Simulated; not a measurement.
# Tl3Cr3Mg3, r2SCAN: a self-consistent calculation at fixed positions

Program: an electronic-structure code (development build), plane waves with its own PAW datasets. The cell is a known structure type with other elements put in, then strained and with its atoms displaced. It was generated, and needn't be a real material.

## Input

Lengths are in Å, energies in eV and positions fractional. Keys for the starting density, mixing and convergence are left out.

```yaml
crystal:
  lattice:
    - [3.474106, 6.262233, -0.184163]
    - [-3.557876, 6.310598, 0.064588]
    - [-0.152416, -0.0423, 4.354025]
  atoms:
    - { symbol: Tl, position: [0.354655, 0.392303, 0.463583] }
    - { symbol: Tl, position: [0.66327, 0.655625, 0.532597] }
    - { symbol: Cr, position: [0.544738, 0.43059, 0.999654] }
    - { symbol: Cr, position: [0.426295, 0.975784, 0.973126] }
    - { symbol: Cr, position: [0.027045, 0.562641, 0.034605] }
    - { symbol: Tl, position: [0.014527, 0.962539, 0.011041] }
    - { symbol: Mg, position: [0.289291, 0.739519, 0.55491] }
    - { symbol: Mg, position: [0.78103, 0.00392, 0.495012] }
    - { symbol: Mg, position: [0.950769, 0.297666, 0.483533] }
kpoints:
  mp_grid: { grid: [3, 3, 4], shift: [0.0, 0.5, 0.5] }
magnetization:
  spin_polarized: false
scf:
  occupations: { method: fermi_dirac }
  lower_state_search: "off"
hamiltonian:
  pseudopotentials: { kind: paw }
  xc: r2scan
basis:
  ecutwfc: 500
```

## Result

- Free energy: -50290.3087 eV per cell, -5587.8121 eV per atom (its zero depends on the PAW datasets)
- Energy extrapolated to zero smearing: -50290.0484 eV per cell
- Valence electrons: 111
- k-points at the start of the run: 18
- Spin: not polarised

Electrons near each atom are the smooth valence density's integral over a sphere (radii in Å: Tl 1.40, Cr 1.40, Mg 1.40). The spheres may overlap, only waves up to 11 Å⁻¹ are summed, and the values aren't ionic charges.

| Atom | Electrons |
|---|---|
| Tl 1 | 11.61 |
| Tl 2 | 11.58 |
| Cr 3 | 13.00 |
| Cr 4 | 12.72 |
| Cr 5 | 12.86 |
| Tl 6 | 11.54 |
| Mg 7 | 9.42 |
| Mg 8 | 8.99 |
| Mg 9 | 9.06 |

Long-wave Fourier components of the smooth valence density, as its integral over the cell times exp(-iG·r), in electrons:

| h k l | d, Å | Re | Im |
|---|---|---|---|
| 1 1 0 | 6.285 | 8.53 | 2.18 |
| 0 1 0 | 6.166 | -8.91 | 6.41 |
| 1 0 0 | 6.090 | -4.32 | -1.75 |
| 0 0 1 | 4.345 | 0.64 | 0.29 |
| 1 0 -1 | 3.662 | 0.88 | -1.99 |
| 0 1 1 | 3.643 | 0.07 | 5.17 |
| 1 2 0 | 3.621 | 6.46 | -6.35 |
| 1 1 -1 | 3.608 | -9.37 | 1.28 |
| 2 1 0 | 3.575 | 2.02 | 2.74 |
| 1 1 1 | 3.541 | 1.73 | 4.85 |
| 1 -1 0 | 3.509 | 1.27 | 2.81 |
| 0 1 -1 | 3.468 | 9.95 | -1.97 |
| 1 0 1 | 3.424 | 1.34 | -12.8 |
| 2 2 0 | 3.143 | 4.35 | 11.1 |

This state isn't known to be the ground state.
